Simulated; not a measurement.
# TbAg2, PBE: a self-consistent calculation at fixed positions

Program: an electronic-structure code (development build), plane waves with its own PAW datasets. The cell is a known structure type with other elements put in, then strained and with its atoms displaced. It was generated, and needn't be a real material.

## Input

Lengths are in Å, energies in eV and positions fractional. Keys for the starting density, mixing and convergence are left out.

```yaml
crystal:
  lattice:
    - [2.373974, 4.088802, 0.006642]
    - [-2.361614, 4.081667, 0.004322]
    - [0.003335, 0.009099, 6.818325]
  atoms:
    - { symbol: Tb, position: [0.967272, 0.01922, 0.023141] }
    - { symbol: Ag, position: [0.328597, 0.316811, 0.509075] }
    - { symbol: Ag, position: [0.721614, 0.65339, 0.519324] }
kpoints:
  mp_grid: { grid: [5, 5, 3], shift: [0.5, 0.0, 0.0] }
magnetization:
  spin_polarized: false
scf:
  occupations: { method: fermi_dirac }
  lower_state_search: "off"
hamiltonian:
  pseudopotentials: { kind: paw }
  xc: pbe
basis:
  ecutwfc: 420
```

## Result

- Free energy: -25117.8824 eV per cell, -8372.6275 eV per atom (its zero depends on the PAW datasets)
- Energy extrapolated to zero smearing: -25117.4043 eV per cell
- Valence electrons: 57
- k-points at the start of the run: 38
- Spin: not polarised

Electrons near each atom are the smooth valence density's integral over a sphere (radii in Å: Tb 1.40, Ag 1.40). The spheres may overlap, only waves up to 11 Å⁻¹ are summed, and the values aren't ionic charges.

| Atom | Electrons |
|---|---|
| Tb 1 | 16.69 |
| Ag 2 | 17.98 |
| Ag 3 | 17.99 |

Long-wave Fourier components of the smooth valence density, as its integral over the cell times exp(-iG·r), in electrons:

| h k l | d, Å | Re | Im |
|---|---|---|---|
| 0 0 1 | 6.818 | -18.3 | 0.69 |
| 1 0 0 | 4.103 | 3.89 | 4.42 |
| 0 1 0 | 4.092 | -0.87 | -3.07 |
| 1 1 0 | 4.085 | -5.97 | 2.46 |
| 1 0 1 | 3.519 | 21.0 | -1.25 |
| 1 0 -1 | 3.512 | 22.2 | 3.76 |
| 0 1 1 | 3.509 | 25.4 | -3.34 |
| 1 1 1 | 3.509 | 31.8 | -3.70 |
| 0 1 -1 | 3.508 | 27.2 | 2.95 |
| 1 1 -1 | 3.500 | 30.3 | 3.39 |
| 0 0 2 | 3.409 | 39.2 | -8.52 |
| 1 0 2 | 2.625 | 4.90 | 1.09 |
| 1 1 2 | 2.621 | -5.13 | 1.67 |
| 0 1 2 | 2.620 | -0.03 | -3.42 |

This state isn't known to be the ground state.
